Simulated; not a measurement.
# NiAl, PBE: a self-consistent calculation at fixed positions

Program: an electronic-structure code (development build), plane waves with its own PAW datasets. The cell is a known structure type with other elements put in, then strained and with its atoms displaced. It was generated, and needn't be a real material.

## Input

Lengths are in Å, energies in eV and positions fractional. Keys for the starting density, mixing and convergence are left out.

```yaml
crystal:
  lattice:
    - [3.111424, 0.058268, 0.117825]
    - [0.058268, 2.920086, 0.063504]
    - [0.117825, 0.063504, 2.956435]
  atoms:
    - { symbol: Ni, position: [0.570049, 0.457709, 0.523959] }
    - { symbol: Al, position: [0.912627, 0.932909, 0.032312] }
kpoints:
  mp_grid: { grid: [6, 6, 6], shift: [0.5, 0.5, 0.0] }
magnetization:
  spin_polarized: false
scf:
  occupations: { method: fermi_dirac }
  lower_state_search: "off"
hamiltonian:
  pseudopotentials: { kind: paw }
  xc: pbe
basis:
  ecutwfc: 420
```

## Result

- Free energy: -6377.8995 eV per cell, -3188.9497 eV per atom (its zero depends on the PAW datasets)
- Energy extrapolated to zero smearing: -6377.8862 eV per cell
- Valence electrons: 21
- k-points at the start of the run: 108
- Spin: not polarised

Electrons near each atom are the smooth valence density's integral over a sphere (radii in Å: Ni 1.38, Al 1.40). The spheres may overlap, only waves up to 11 Å⁻¹ are summed, and the values aren't ionic charges.

| Atom | Electrons |
|---|---|
| Ni 1 | 17.87 |
| Al 2 | 2.45 |

Long-wave Fourier components of the smooth valence density, as its integral over the cell times exp(-iG·r), in electrons:

| h k l | d, Å | Re | Im |
|---|---|---|---|
| 1 0 0 | 3.103 | -12.0 | 6.33 |
| 0 0 1 | 2.948 | -12.9 | 1.91 |
| 0 1 0 | 2.917 | -12.6 | -3.34 |
| 1 0 1 | 2.224 | 9.38 | -6.33 |
| 1 1 0 | 2.164 | 10.9 | -2.00 |
| 0 1 1 | 2.117 | 10.8 | 1.24 |
| 1 -1 0 | 2.088 | 8.10 | -7.01 |
| 1 0 -1 | 2.060 | 10.1 | -3.14 |
| 0 1 -1 | 2.032 | 9.54 | 4.19 |
| 1 1 1 | 1.819 | -9.24 | 2.99 |
| 1 -1 1 | 1.722 | -6.14 | 6.90 |
| 1 -1 -1 | 1.686 | -7.73 | 4.67 |
| 1 1 -1 | 1.679 | -8.94 | 0.06 |
| 2 0 0 | 1.551 | 5.09 | -6.38 |

This state isn't known to be the ground state.
